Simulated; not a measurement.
# Cl3Al, BLYP: a self-consistent calculation at fixed positions

Program: an electronic-structure code (development build), plane waves with its own PAW datasets. The cell is strained, with displaced atoms. It was generated, and needn't be a real material.

## Input

Lengths are in Å, energies in eV and positions fractional. Keys for the starting density, mixing and convergence are left out.

```yaml
crystal:
  lattice:
    - [3.501082, 0.029933, -0.014547]
    - [-1.724619, 3.015046, 0.01407]
    - [-0.035625, 0.01922, 8.503576]
  atoms:
    - { symbol: Cl, position: [0.966496, 0.058609, 0.981145] }
    - { symbol: Cl, position: [0.269567, 0.716783, 0.319851] }
    - { symbol: Cl, position: [0.606653, 0.328865, 0.671881] }
    - { symbol: Al, position: [0.078696, 0.979831, 0.477798] }
kpoints:
  mp_grid: { grid: [6, 6, 2], shift: [0.5, 0.5, 0.0] }
magnetization:
  spin_polarized: false
scf:
  occupations: { method: fermi_dirac, width: 0.0188 }
  lower_state_search: "off"
hamiltonian:
  pseudopotentials: { kind: paw }
  xc: blyp
basis:
  ecutwfc: 420
```

## Result

- Free energy: -3795.7651 eV per cell, -948.9413 eV per atom (its zero depends on the PAW datasets)
- Energy extrapolated to zero smearing: -3795.7621 eV per cell
- Valence electrons: 24
- k-points at the start of the run: 36
- Spin: not polarised

Electrons near each atom are the smooth valence density's integral over a sphere (radii in Å: Cl 1.28, Al 1.40). The spheres may overlap, only waves up to 11 Å⁻¹ are summed, and the values aren't ionic charges.

| Atom | Electrons |
|---|---|
| Cl 1 | 6.01 |
| Cl 2 | 6.36 |
| Cl 3 | 6.16 |
| Al 4 | 2.51 |

Long-wave Fourier components of the smooth valence density, as the integral over the cell of the density times exp(-iG·r), in electrons:

| h k l | d, Å | Re | Im |
|---|---|---|---|
| 0 0 1 | 8.503 | -1.44 | 0.35 |
| 0 0 2 | 4.252 | 0.33 | 1.16 |
| 1 0 0 | 3.054 | 0.68 | -0.82 |
| 0 1 0 | 3.030 | 1.40 | -0.83 |
| 1 -1 0 | 3.009 | -0.64 | -0.65 |
| 1 0 -1 | 2.879 | 9.10 | 2.91 |
| 1 0 1 | 2.870 | -0.52 | -0.30 |
| 0 1 1 | 2.858 | 9.20 | -1.69 |
| 0 1 -1 | 2.850 | -1.84 | -0.77 |
| 1 -1 -1 | 2.845 | 0.67 | 0.44 |
| 0 0 3 | 2.834 | 8.97 | 1.41 |
| 1 -1 1 | 2.828 | 7.39 | 5.60 |
| 1 0 -2 | 2.486 | 0.39 | -0.93 |
| 1 0 2 | 2.474 | 6.89 | 3.23 |

This state isn't known to be the ground state.
